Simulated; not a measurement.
# Cl8Ni2, PBE: a self-consistent calculation at fixed positions

Program: an electronic-structure code (development build), plane waves with its own PAW datasets. The cell is a known structure type with other elements put in, then strained and with its atoms displaced. It was generated, and needn't be a real material.

## Input

Lengths are in Å, energies in eV and positions fractional. Keys for the starting density, mixing and convergence are left out.

```yaml
crystal:
  lattice:
    - [-4.008923, 4.037613, 3.569681]
    - [4.003073, -4.023699, 3.54755]
    - [4.116143, 4.13092, -3.554101]
  atoms:
    - { symbol: Cl, position: [0.349025, 0.793355, 0.559356] }
    - { symbol: Cl, position: [0.794813, 0.738068, 0.436107] }
    - { symbol: Cl, position: [0.750574, 0.796082, 0.944862] }
    - { symbol: Cl, position: [0.805654, 0.346377, 0.06847] }
    - { symbol: Cl, position: [0.645727, 0.201892, 0.447474] }
    - { symbol: Cl, position: [0.210684, 0.656256, 0.939442] }
    - { symbol: Cl, position: [0.255567, 0.198627, 0.051848] }
    - { symbol: Cl, position: [0.209883, 0.266018, 0.548564] }
    - { symbol: Ni, position: [0.124724, 0.874433, 0.255828] }
    - { symbol: Ni, position: [0.869019, 0.130757, 0.744943] }
kpoints:
  mp_grid: { grid: [4, 4, 3], shift: [0.5, 0.5, 0.5] }
magnetization:
  spin_polarized: false
scf:
  occupations: { method: fermi_dirac }
  lower_state_search: "off"
hamiltonian:
  pseudopotentials: { kind: paw }
  xc: pbe
basis:
  ecutwfc: 420
```

## Result

- Free energy: -20313.5265 eV per cell, -2031.3526 eV per atom (its zero depends on the PAW datasets)
- Energy extrapolated to zero smearing: -20313.1934 eV per cell
- Valence electrons: 92
- k-points at the start of the run: 24
- Spin: not polarised

Electrons near each atom are the smooth valence density's integral over a sphere (radii in Å: Cl 1.28, Ni 1.38). The spheres may overlap, only waves up to 11 Å⁻¹ are summed, and the values aren't ionic charges.

| Atom | Electrons |
|---|---|
| Cl 1 | 5.98 |
| Cl 2 | 5.98 |
| Cl 3 | 5.98 |
| Cl 4 | 5.99 |
| Cl 5 | 6.00 |
| Cl 6 | 5.98 |
| Cl 7 | 5.97 |
| Cl 8 | 5.99 |
| Ni 9 | 16.88 |
| Ni 10 | 16.87 |

Long-wave Fourier components of the smooth valence density, as its integral over the cell times exp(-iG·r), in electrons:

| h k l | d, Å | Re | Im |
|---|---|---|---|
| 0 0 1 | 5.834 | -1.26 | -0.44 |
| 1 -1 0 | 5.683 | -1.31 | 0.00 |
| 1 0 0 | 5.376 | 21.7 | 0.12 |
| 1 0 -1 | 5.356 | 21.3 | 0.95 |
| 0 1 -1 | 5.355 | -21.6 | 0.55 |
| 0 1 0 | 5.347 | 21.5 | -0.20 |
| 1 -1 1 | 4.083 | -33.8 | -1.16 |
| 1 -1 -1 | 4.059 | 34.1 | 1.45 |
| 1 1 -1 | 3.559 | -0.26 | -1.10 |
| 1 0 1 | 3.277 | -11.4 | -0.71 |
| 0 1 -2 | 3.270 | -8.61 | -0.42 |
| 0 1 1 | 3.264 | 11.4 | -0.01 |
| 1 0 -2 | 3.264 | -13.0 | -1.36 |
| 2 -1 0 | 3.225 | -12.5 | -0.98 |

This state isn't known to be the ground state.
